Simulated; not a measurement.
# V2As2, PBE: a self-consistent calculation at fixed positions

Program: an electronic-structure code (development build), plane waves with its own PAW datasets. The cell is a known structure type with other elements put in, at an estimated volume. It was generated, and needn't be a real material.

## Input

Lengths are in Å, energies in eV and positions fractional. Keys for the starting density, mixing and convergence are left out.

```yaml
crystal:
  lattice:
    - [2.84050302, 2.84050302, 0.0]
    - [-2.84050302, 2.84050302, 0.0]
    - [0.0, 0.0, 5.68100603]
  atoms:
    - { symbol: V, position: [0.0, 0.0, 0.0], spin: 2.0 }
    - { symbol: V, position: [0.5, 0.5, 0.5], spin: 2.0 }
    - { symbol: As, position: [0.5, 0.0, 0.25] }
    - { symbol: As, position: [0.0, 0.5, 0.75] }
kpoints:
  mp_grid: { grid: [5, 5, 3], shift: [0.5, 0.5, 0.5] }
magnetization:
  spin_polarized: true
scf:
  occupations: { method: gaussian, width: 0.0171 }
hamiltonian:
  pseudopotentials: { kind: paw }
  xc: pbe
basis:
  ecutwfc: 420
```

## Result

- Free energy: -15536.5131 eV per cell, -3884.1283 eV per atom (its zero depends on the PAW datasets)
- Energy extrapolated to zero smearing: -15536.5131 eV per cell
- Valence electrons: 56
- k-points at the start of the run: 12
- Spin: collinear
- Total spin moment of the cell: about 4.0 μB

Electrons near each atom are the smooth valence density's integral over a sphere (radii in Å: V 1.40, As 1.40). The spheres may overlap, only waves up to 11 Å⁻¹ are summed, and the values aren't ionic charges. The spin moments are the program's own, from other spheres that don't overlap.

| Atom | Electrons | Spin moment, μB |
|---|---|---|
| V 1 | 12.10 | 1.80 |
| V 2 | 12.10 | 1.80 |
| As 3 | 14.30 | -0.14 |
| As 4 | 14.30 | -0.14 |

Long-wave Fourier components of the smooth valence density, as its integral over the cell times exp(-iG·r), in electrons:

| h k l | d, Å | Re | Im |
|---|---|---|---|
| 0 1 1 | 3.280 | 17.6 | -21.4 |
| 0 1 -1 | 3.280 | 17.6 | 21.4 |
| 1 0 1 | 3.280 | 17.6 | 21.4 |
| 1 0 -1 | 3.280 | 17.6 | -21.4 |
| 1 1 0 | 2.841 | -3.39 | 0.00 |
| 1 -1 0 | 2.841 | -3.39 | 0.00 |
| 0 0 2 | 2.841 | -3.39 | 0.00 |
| 0 2 0 | 2.009 | 25.9 | 0.00 |
| 2 0 0 | 2.009 | 25.9 | 0.00 |
| 1 1 2 | 2.009 | 25.9 | 0.00 |
| 1 1 -2 | 2.009 | 25.9 | 0.00 |
| 1 -1 2 | 2.009 | 25.9 | 0.00 |
| 1 -1 -2 | 2.009 | 25.9 | 0.00 |
| 1 2 1 | 1.713 | 9.39 | 11.9 |

This state isn't known to be the ground state.
